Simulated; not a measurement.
# C2NdSi2Co2Tb, a composed functional: a self-consistent calculation at fixed positions

Program: an electronic-structure code (development build), plane waves with its own PAW datasets. The cell is a stack of two films. It was generated, and needn't be a real material.

## Input

Lengths are in Å, energies in eV and positions fractional. Keys for the starting density, mixing and convergence are left out.

```yaml
crystal:
  lattice:
    - [3.898577, 0.00605, 0.054632]
    - [0.00605, 3.957019, 0.003069]
    - [0.127969, 0.007188, 9.241849]
  atoms:
    - { symbol: C, position: [0.612456, 0.672842, 0.246634] }
    - { symbol: C, position: [0.599025, 0.663661, 0.109338] }
    - { symbol: Nd, position: [0.120883, 0.204244, 0.174239] }
    - { symbol: Si, position: [0.046949, 0.538132, 0.604193] }
    - { symbol: Si, position: [0.574482, 0.019805, 0.898253] }
    - { symbol: Co, position: [0.581658, 0.523007, 0.759302] }
    - { symbol: Co, position: [0.061204, 0.049275, 0.758758] }
    - { symbol: Tb, position: [0.533033, 0.042552, 0.48948] }
kpoints:
  mp_grid: { grid: [5, 5, 2], shift: [0.5, 0.5, 0.5] }
magnetization:
  spin_polarized: false
scf:
  occupations: { method: fermi_dirac, width: 0.0141 }
  lower_state_search: "off"
hamiltonian:
  pseudopotentials: { kind: paw }
  xc: { exchange: { rpbe: 0.8, slater: 0.2 }, correlation: pbesol }
basis:
  ecutwfc: 420
```

## Result

- Free energy: -29198.3266 eV per cell, -3649.7908 eV per atom (its zero depends on the PAW datasets)
- Energy extrapolated to zero smearing: -29198.3054 eV per cell
- Valence electrons: 83
- k-points at the start of the run: 25
- Spin: not polarised

Electrons near each atom are the smooth valence density's integral over a sphere (radii in Å: C 1.06, Nd 1.40, Si 1.40, Co 1.39, Tb 1.40). The spheres may overlap, only waves up to 11 Å⁻¹ are summed, and the values aren't ionic charges.

| Atom | Electrons |
|---|---|
| C 1 | 4.20 |
| C 2 | 4.18 |
| Nd 3 | 11.49 |
| Si 4 | 3.50 |
| Si 5 | 3.41 |
| Co 6 | 16.76 |
| Co 7 | 16.77 |
| Tb 8 | 16.89 |

Long-wave Fourier components of the smooth valence density, as its integral over the cell times exp(-iG·r), in electrons:

| h k l | d, Å | Re | Im |
|---|---|---|---|
| 0 0 1 | 9.239 | -7.04 | 18.4 |
| 0 0 2 | 4.620 | -21.6 | -5.90 |
| 0 1 0 | 3.957 | 12.4 | -8.86 |
| 1 0 0 | 3.897 | -10.9 | 2.47 |
| 0 1 1 | 3.639 | -11.3 | 0.06 |
| 0 1 -1 | 3.635 | -9.34 | 2.34 |
| 1 0 1 | 3.627 | 7.75 | -2.69 |
| 1 0 -1 | 3.556 | 14.8 | -3.07 |
| 0 0 3 | 3.080 | -23.8 | -24.1 |
| 1 0 2 | 3.021 | -17.0 | -3.04 |
| 0 1 2 | 3.007 | 9.18 | 4.00 |
| 0 1 -2 | 3.003 | 13.5 | -2.13 |
| 1 0 -2 | 2.939 | -9.62 | 7.21 |
| 1 1 0 | 2.781 | 4.34 | -18.8 |

This state isn't known to be the ground state.
